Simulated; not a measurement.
# PdO, a composed functional: a self-consistent calculation at fixed positions

Program: an electronic-structure code (development build), plane waves with its own PAW datasets. The cell is strained, with displaced atoms. It was generated, and needn't be a real material.

## Input

Lengths are in Å, energies in eV and positions fractional. Keys for the starting density, mixing and convergence are left out.

```yaml
crystal:
  lattice:
    - [3.008289, 0.10971, -0.046474]
    - [0.10971, 3.018483, -0.044092]
    - [-0.080555, -0.076427, 5.114293]
  atoms:
    - { symbol: Pd, position: [0.001586, 0.98172, 0.002412] }
    - { symbol: O, position: [0.515536, 0.495022, 0.502183] }
kpoints:
  mp_grid: { grid: [6, 6, 4], shift: [0.0, 0.5, 0.0] }
magnetization:
  spin_polarized: false
scf:
  occupations: { method: fermi_dirac, width: 0.0766 }
  lower_state_search: "off"
hamiltonian:
  pseudopotentials: { kind: paw }
  xc: { exchange: { b88: 0.45, pbe: 0.55 }, correlation: pbesol }
basis:
  ecutwfc: 420
```

## Result

- Free energy: -7551.9582 eV per cell, -3775.9791 eV per atom (its zero depends on the PAW datasets)
- Energy extrapolated to zero smearing: -7551.8849 eV per cell
- Valence electrons: 24
- k-points at the start of the run: 72
- Spin: not polarised

Electrons near each atom are the smooth valence density's integral over a sphere (radii in Å: Pd 1.40, O 0.95). The spheres may overlap, only waves up to 11 Å⁻¹ are summed, and the values aren't ionic charges.

| Atom | Electrons |
|---|---|
| Pd 1 | 16.69 |
| O 2 | 5.11 |

Long-wave Fourier components of the smooth valence density, as the integral over the cell of the density times exp(-iG·r), in electrons:

| h k l | d, Å | Re | Im |
|---|---|---|---|
| 0 0 1 | 5.111 | 9.73 | -0.15 |
| 0 1 0 | 3.012 | 7.21 | 1.19 |
| 1 0 0 | 3.001 | 7.28 | 0.30 |
| 0 1 -1 | 2.627 | 14.1 | 1.52 |
| 1 0 -1 | 2.622 | 14.2 | -0.27 |
| 0 1 1 | 2.564 | 13.8 | 1.07 |
| 0 0 2 | 2.555 | 13.9 | -0.41 |
| 1 0 1 | 2.555 | 13.8 | -0.67 |
| 1 1 0 | 2.207 | 11.7 | 0.68 |
| 1 1 -1 | 2.058 | 4.80 | 1.09 |
| 1 -1 0 | 2.053 | 10.6 | -1.35 |
| 1 1 1 | 1.996 | 4.62 | 0.90 |
| 0 1 -2 | 1.976 | 4.59 | 0.91 |
| 1 0 -2 | 1.975 | 4.66 | 0.34 |

This state isn't known to be the ground state.
